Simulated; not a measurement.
# CmAs, PBE +U with spin-orbit coupling: a self-consistent calculation at fixed positions

Program: an electronic-structure code (development build), plane waves with its own PAW datasets. The cell is a known structure type with other elements put in, at an estimated volume, with no exact symmetry. It was generated, and needn't be a real material.

## Input

Lengths are in Å, energies in eV and positions fractional. Keys for the starting density, mixing and convergence are left out.

```yaml
crystal:
  lattice:
    - [0.0, 2.93297273, 2.93297273]
    - [2.93297273, 0.0, 2.93297273]
    - [2.93297273, 2.93297273, 0.0]
  atoms:
    - { symbol: Cm, position: [0.943688863, 0.037105634, 0.020962258] }
    - { symbol: As, position: [0.524609141, 0.487958818, 0.489140715] }
kpoints:
  mp_grid: { grid: [5, 5, 5], shift: [0.0, 0.0, 0.0] }
magnetization:
  noncollinear: true
  spin_orbit: true
scf:
  occupations: { method: gaussian, width: 0.0172 }
hamiltonian:
  pseudopotentials: { kind: paw_fr }
  xc: pbe
  hubbard:
    projectors: all-electron-ortho-atomic
    sites: [{ species: Cm, l: f, u_eff: 2.07 }]
basis:
  ecutwfc: 420
```

## Result

- Free energy: -21161.8379 eV per cell, -10580.9189 eV per atom (its zero depends on the PAW datasets)
- Energy extrapolated to zero smearing: -21161.8375 eV per cell
- Valence electrons: 33
- k-points at the start of the run: 63
- Spin: spinor wavefunctions, with every site's spin moment under 0.01 μB

Electrons near each atom are the smooth valence density's integral over a sphere (radii in Å: Cm 1.40, As 1.40). The spheres may overlap, only waves up to 11 Å⁻¹ are summed, and the values aren't ionic charges.

| Atom | Electrons |
|---|---|
| Cm 1 | 15.38 |
| As 2 | 14.29 |

Eigenvalues of the Hubbard occupation matrices (spin and orbital together):

- Cm 1 5f: 0.02 0.02 0.03 0.03 0.04 0.04 0.56 0.56 0.98 0.98 0.98 0.98 0.99 0.99

Long-wave Fourier components of the smooth valence density, as its integral over the cell times exp(-iG·r), in electrons:

| h k l | d, Å | Re | Im |
|---|---|---|---|
| 0 0 1 | 3.387 | -0.28 | -2.17 |
| 0 1 0 | 3.387 | -0.47 | -3.32 |
| 1 0 0 | 3.387 | -0.75 | 5.42 |
| 1 1 1 | 3.387 | -0.22 | 0.00 |
| 0 1 1 | 2.933 | 18.5 | -1.87 |
| 1 0 1 | 2.933 | 19.0 | 1.18 |
| 1 1 0 | 2.933 | 19.2 | 0.33 |
| 0 1 -1 | 2.074 | 13.2 | -0.54 |
| 1 0 -1 | 2.074 | 12.3 | 1.09 |
| 1 1 2 | 2.074 | 13.1 | -0.40 |
| 1 2 1 | 2.074 | 13.0 | -0.93 |
| 1 -1 0 | 2.074 | 12.0 | 1.55 |
| 2 1 1 | 2.074 | 12.8 | 0.75 |
| 0 1 2 | 1.769 | -2.27 | -3.34 |

A later search on this cell and these settings reached a state 1701 meV per atom lower, so the state above isn't the ground state. An open f shell has many self-consistent states, and a run often ends in a higher one.
